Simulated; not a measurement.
# Os2Ga4, PBE: a self-consistent calculation at fixed positions

Program: an electronic-structure code (development build), plane waves with its own PAW datasets. The cell is a crystal's, with a point defect. It was generated, and needn't be a real material.

## Input

Lengths are in Å, energies in eV and positions fractional. Keys for the starting density, mixing and convergence are left out.

```yaml
crystal:
  lattice:
    - [-0.080701, 4.684375, 0.060188]
    - [0.088788, -2.286654, 4.127351]
    - [3.924361, 2.272025, 0.075734]
  atoms:
    - { symbol: Os, position: [0.982473, 0.985321, 0.005023] }
    - { symbol: Ga, position: [0.250797, 0.492354, 0.49586] }
    - { symbol: Ga, position: [0.663733, 0.995825, 0.669208] }
    - { symbol: Ga, position: [0.313867, 0.989325, 0.367686] }
    - { symbol: Os, position: [0.60932, 0.499263, 0.836207] }
    - { symbol: Ga, position: [0.925338, 0.490702, 0.157394] }
kpoints:
  mp_grid: { grid: [5, 4, 5], shift: [0.0, 0.5, 0.5] }
magnetization:
  spin_polarized: false
scf:
  occupations: { method: fermi_dirac, width: 0.0119 }
  lower_state_search: "off"
hamiltonian:
  pseudopotentials: { kind: paw }
  xc: pbe
basis:
  ecutwfc: 420
```

## Result

- Free energy: -37897.2308 eV per cell, -6316.2051 eV per atom (its zero depends on the PAW datasets)
- Energy extrapolated to zero smearing: -37897.2293 eV per cell
- Valence electrons: 84
- k-points at the start of the run: 50
- Spin: not polarised

Electrons near each atom are the smooth valence density's integral over a sphere (radii in Å: Os 1.40, Ga 1.40). The spheres may overlap, only waves up to 11 Å⁻¹ are summed, and the values aren't ionic charges.

| Atom | Electrons |
|---|---|
| Os 1 | 15.44 |
| Ga 2 | 12.66 |
| Ga 3 | 12.83 |
| Ga 4 | 12.64 |
| Os 5 | 15.43 |
| Ga 6 | 12.85 |

Long-wave Fourier components of the smooth valence density, as its integral over the cell times exp(-iG·r), in electrons:

| h k l | d, Å | Re | Im |
|---|---|---|---|
| 0 1 0 | 4.155 | -0.05 | 0.89 |
| 0 0 1 | 3.962 | 0.73 | 1.96 |
| 1 0 0 | 3.689 | 2.24 | 2.05 |
| 1 -1 0 | 3.657 | 1.10 | -0.96 |
| 1 0 1 | 3.631 | -0.07 | 2.61 |
| 1 -1 1 | 3.534 | 3.41 | -0.32 |
| 0 1 1 | 2.902 | -2.22 | 1.45 |
| 0 1 -1 | 2.834 | -1.97 | -0.74 |
| 2 -1 1 | 2.341 | 0.43 | 3.72 |
| 1 1 1 | 2.310 | -1.14 | -0.94 |
| 1 1 0 | 2.306 | -2.23 | 0.22 |
| 1 -2 0 | 2.283 | 0.36 | -1.22 |
| 1 -1 -1 | 2.253 | 18.3 | -18.8 |
| 1 0 -1 | 2.244 | 22.9 | 24.9 |

This state isn't known to be the ground state.
